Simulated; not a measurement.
# La4Sn2Zn10, PBE: a self-consistent calculation at fixed positions

Program: an electronic-structure code (development build), plane waves with its own PAW datasets. The cell is a known structure type with other elements put in, at an estimated volume. It was generated, and needn't be a real material.

## Input

Lengths are in Å, energies in eV and positions fractional. Keys for the starting density, mixing and convergence are left out.

```yaml
crystal:
  lattice:
    - [4.537036, 0.0, 0.0]
    - [2.268518, -8.378716, 0.0]
    - [0.0, 0.0, -9.169351]
  atoms:
    - { symbol: La, position: [0.79454, 0.41092, 0.75] }
    - { symbol: La, position: [0.20546, 0.58908, 0.25] }
    - { symbol: La, position: [0.0, 0.0, 0.0] }
    - { symbol: La, position: [0.0, 0.0, 0.5] }
    - { symbol: Sn, position: [0.44396, 0.11208, 0.75] }
    - { symbol: Sn, position: [0.55604, 0.88792, 0.25] }
    - { symbol: Zn, position: [0.18546, 0.62908, 0.8919] }
    - { symbol: Zn, position: [0.81454, 0.37092, 0.3919] }
    - { symbol: Zn, position: [0.81454, 0.37092, 0.1081] }
    - { symbol: Zn, position: [0.18546, 0.62908, 0.6081] }
    - { symbol: Zn, position: [0.34409, 0.31182, 0.98378] }
    - { symbol: Zn, position: [0.65591, 0.68818, 0.48378] }
    - { symbol: Zn, position: [0.65591, 0.68818, 0.01622] }
    - { symbol: Zn, position: [0.34409, 0.31182, 0.51622] }
    - { symbol: Zn, position: [0.60342, 0.79316, 0.75] }
    - { symbol: Zn, position: [0.39658, 0.20684, 0.25] }
kpoints:
  mp_grid: { grid: [4, 2, 2], shift: [0.0, 0.0, 0.0] }
magnetization:
  spin_polarized: false
scf:
  occupations: { method: methfessel_paxton, width: 0.2565 }
  lower_state_search: "off"
hamiltonian:
  pseudopotentials: { kind: paw }
  xc: pbe
basis:
  ecutwfc: 420
```

## Result

- Free energy: -70246.5141 eV per cell, -4390.4071 eV per atom (its zero depends on the PAW datasets)
- Energy extrapolated to zero smearing: -70246.5109 eV per cell
- Valence electrons: 192
- k-points at the start of the run: 12
- Spin: not polarised

Electrons near each atom are the smooth valence density's integral over a sphere (radii in Å: La 1.40, Sn 1.40, Zn 1.40). The spheres may overlap, only waves up to 11 Å⁻¹ are summed, and the values aren't ionic charges.

| Atom | Electrons |
|---|---|
| La 1 | 8.24 |
| La 2 | 8.24 |
| La 3 | 8.14 |
| La 4 | 8.14 |
| Sn 5 | 12.41 |
| Sn 6 | 12.41 |
| Zn 7 | 11.32 |
| Zn 8 | 11.32 |
| Zn 9 | 11.32 |
| Zn 10 | 11.32 |
| Zn 11 | 11.36 |
| Zn 12 | 11.36 |
| Zn 13 | 11.36 |
| Zn 14 | 11.36 |
| Zn 15 | 11.22 |
| Zn 16 | 11.22 |

Long-wave Fourier components of the smooth valence density, as its integral over the cell times exp(-iG·r), in electrons:

| h k l | d, Å | Re | Im |
|---|---|---|---|
| 0 1 0 | 8.379 | -20.0 | 0.00 |
| 0 1 1 | 6.185 | -12.1 | 0.00 |
| 0 1 -1 | 6.185 | 12.1 | 0.00 |
| 0 0 2 | 4.585 | 6.23 | 0.00 |
| 1 0 0 | 4.379 | -25.6 | 0.00 |
| 1 1 0 | 4.379 | -25.6 | 0.00 |
| 0 2 0 | 4.189 | -25.6 | 0.00 |
| 0 1 2 | 4.022 | -18.6 | 0.00 |
| 0 1 -2 | 4.022 | -18.6 | 0.00 |
| 1 0 1 | 3.952 | 9.48 | 0.00 |
| 1 0 -1 | 3.952 | -9.48 | 0.00 |
| 1 1 1 | 3.952 | -9.47 | 0.00 |
| 1 1 -1 | 3.952 | 9.47 | 0.00 |
| 0 2 1 | 3.811 | 20.7 | 0.00 |

This state isn't known to be the ground state.
